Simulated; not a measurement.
# Cd11K3, PBE: a self-consistent calculation at fixed positions

Program: an electronic-structure code (development build), plane waves with its own PAW datasets. The cell is a known structure type with other elements put in, then strained and with its atoms displaced. It was generated, and needn't be a real material.

## Input

Lengths are in Å, energies in eV and positions fractional. Keys for the starting density, mixing and convergence are left out.

```yaml
crystal:
  lattice:
    - [-2.59913, 4.916616, 7.169975]
    - [5.128897, -0.058945, 0.016093]
    - [2.483323, 5.120203, -7.348697]
  atoms:
    - { symbol: Cd, position: [0.427929, 0.141716, 0.1493] }
    - { symbol: Cd, position: [0.85294, 0.145936, 0.569882] }
    - { symbol: Cd, position: [0.568938, 0.854641, 0.850168] }
    - { symbol: Cd, position: [0.151087, 0.868536, 0.427811] }
    - { symbol: Cd, position: [0.701866, 0.335739, 0.01368] }
    - { symbol: Cd, position: [0.983299, 0.333773, 0.305019] }
    - { symbol: Cd, position: [0.306021, 0.664377, 0.992389] }
    - { symbol: Cd, position: [0.017306, 0.653762, 0.694471] }
    - { symbol: Cd, position: [0.328875, 0.499461, 0.326842] }
    - { symbol: Cd, position: [0.67464, 0.499748, 0.675828] }
    - { symbol: Cd, position: [0.499928, 0.994313, 0.497359] }
    - { symbol: K, position: [0.000867, 0.989287, 0.006797] }
    - { symbol: K, position: [0.715598, 0.71595, 0.294555] }
    - { symbol: K, position: [0.294091, 0.28095, 0.707611] }
kpoints:
  mp_grid: { grid: [3, 4, 2], shift: [0.0, 0.5, 0.0] }
magnetization:
  spin_polarized: false
scf:
  occupations: { method: fermi_dirac }
  lower_state_search: "off"
hamiltonian:
  pseudopotentials: { kind: paw }
  xc: pbe
basis:
  ecutwfc: 420
```

## Result

- Free energy: -95413.4967 eV per cell, -6815.2498 eV per atom (its zero depends on the PAW datasets)
- Energy extrapolated to zero smearing: -95413.4087 eV per cell
- Valence electrons: 247
- k-points at the start of the run: 12
- Spin: not polarised

Electrons near each atom are the smooth valence density's integral over a sphere (radii in Å: Cd 1.40, K 1.40). The spheres may overlap, only waves up to 11 Å⁻¹ are summed, and the values aren't ionic charges.

| Atom | Electrons |
|---|---|
| Cd 1 | 18.72 |
| Cd 2 | 18.73 |
| Cd 3 | 18.72 |
| Cd 4 | 18.73 |
| Cd 5 | 18.74 |
| Cd 6 | 18.76 |
| Cd 7 | 18.75 |
| Cd 8 | 18.74 |
| Cd 9 | 18.70 |
| Cd 10 | 18.69 |
| Cd 11 | 18.76 |
| K 12 | 7.84 |
| K 13 | 7.89 |
| K 14 | 7.89 |

Long-wave Fourier components of the smooth valence density, as its integral over the cell times exp(-iG·r), in electrons:

| h k l | d, Å | Re | Im |
|---|---|---|---|
| 0 0 1 | 8.395 | -19.4 | -1.43 |
| 1 0 0 | 8.119 | -18.6 | -0.13 |
| 1 0 -1 | 7.264 | 5.36 | 0.44 |
| 1 0 1 | 5.015 | -58.7 | 0.01 |
| 0 1 0 | 4.844 | -5.64 | -0.50 |
| 1 -1 -1 | 4.827 | -8.73 | 0.57 |
| 1 -1 0 | 4.609 | -38.6 | 0.48 |
| 0 1 1 | 4.524 | -37.7 | -1.01 |
| 1 0 -2 | 4.423 | -38.5 | 1.11 |
| 2 0 -1 | 4.301 | -43.9 | 0.16 |
| 0 0 2 | 4.198 | 10.3 | -0.58 |
| 2 0 0 | 4.060 | 9.58 | 2.78 |
| 0 1 -1 | 3.930 | 12.9 | 3.03 |
| 1 -1 -2 | 3.859 | 10.8 | -0.79 |

This state isn't known to be the ground state.
